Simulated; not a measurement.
# W2N3H, r2SCAN: a self-consistent calculation at fixed positions

Program: an electronic-structure code (development build), plane waves with its own PAW datasets. The cell is a crystal's, with a point defect. It was generated, and needn't be a real material.

## Input

Lengths are in Å, energies in eV and positions fractional. Keys for the starting density, mixing and convergence are left out.

```yaml
crystal:
  lattice:
    - [-2.242116, 2.207148, 2.537542]
    - [2.16293, -2.242483, 2.499686]
    - [2.191013, 2.19138, -2.568046]
  atoms:
    - { symbol: W, position: [0.23101, 0.268007, 0.027787] }
    - { symbol: W, position: [0.744796, 0.756566, 0.982452] }
    - { symbol: "N", position: [0.096804, 0.616412, 0.76554] }
    - { symbol: H, position: [0.607994, 0.871367, 0.4931] }
    - { symbol: "N", position: [0.804122, 0.33309, 0.231971] }
    - { symbol: "N", position: [0.355475, 0.126738, 0.47339] }
kpoints:
  mp_grid: { grid: [6, 6, 6], shift: [0.0, 0.0, 0.0] }
magnetization:
  spin_polarized: false
scf:
  occupations: { method: fermi_dirac, width: 0.0128 }
  lower_state_search: "off"
hamiltonian:
  pseudopotentials: { kind: paw }
  xc: r2scan
basis:
  ecutwfc: 500
```

## Result

- Free energy: -21961.2968 eV per cell, -3660.2161 eV per atom (its zero depends on the PAW datasets)
- Energy extrapolated to zero smearing: -21961.2964 eV per cell
- Valence electrons: 44
- k-points at the start of the run: 112
- Spin: not polarised

Electrons near each atom are the smooth valence density's integral over a sphere (radii in Å: W 1.40, N 1.02, H 0.66). The spheres may overlap, only waves up to 11 Å⁻¹ are summed, and the values aren't ionic charges.

| Atom | Electrons |
|---|---|
| W 1 | 13.27 |
| W 2 | 13.35 |
| N 3 | 5.15 |
| H 4 | 0.67 |
| N 5 | 5.17 |
| N 6 | 5.15 |

Long-wave Fourier components of the smooth valence density, as its integral over the cell times exp(-iG·r), in electrons:

| h k l | d, Å | Re | Im |
|---|---|---|---|
| 1 0 -1 | 3.345 | 1.34 | 0.75 |
| 0 1 -1 | 3.336 | 4.20 | 3.16 |
| 1 0 0 | 3.288 | 1.99 | -0.99 |
| 0 1 0 | 3.242 | -1.89 | -2.68 |
| 1 -1 0 | 3.130 | 8.93 | -1.52 |
| 0 0 1 | 3.057 | 11.5 | -1.10 |
| 1 1 -1 | 2.518 | -3.01 | 2.08 |
| 1 -1 1 | 2.199 | 8.03 | 2.89 |
| 1 -1 -1 | 2.176 | 8.63 | 3.56 |
| 1 1 -2 | 1.975 | -9.61 | -0.06 |
| 2 0 -1 | 1.974 | -10.4 | -5.22 |
| 0 2 -1 | 1.950 | -10.5 | 1.26 |
| 1 1 0 | 1.913 | -8.40 | 0.25 |
| 2 -1 -1 | 1.847 | 5.77 | 0.63 |

This state isn't known to be the ground state.
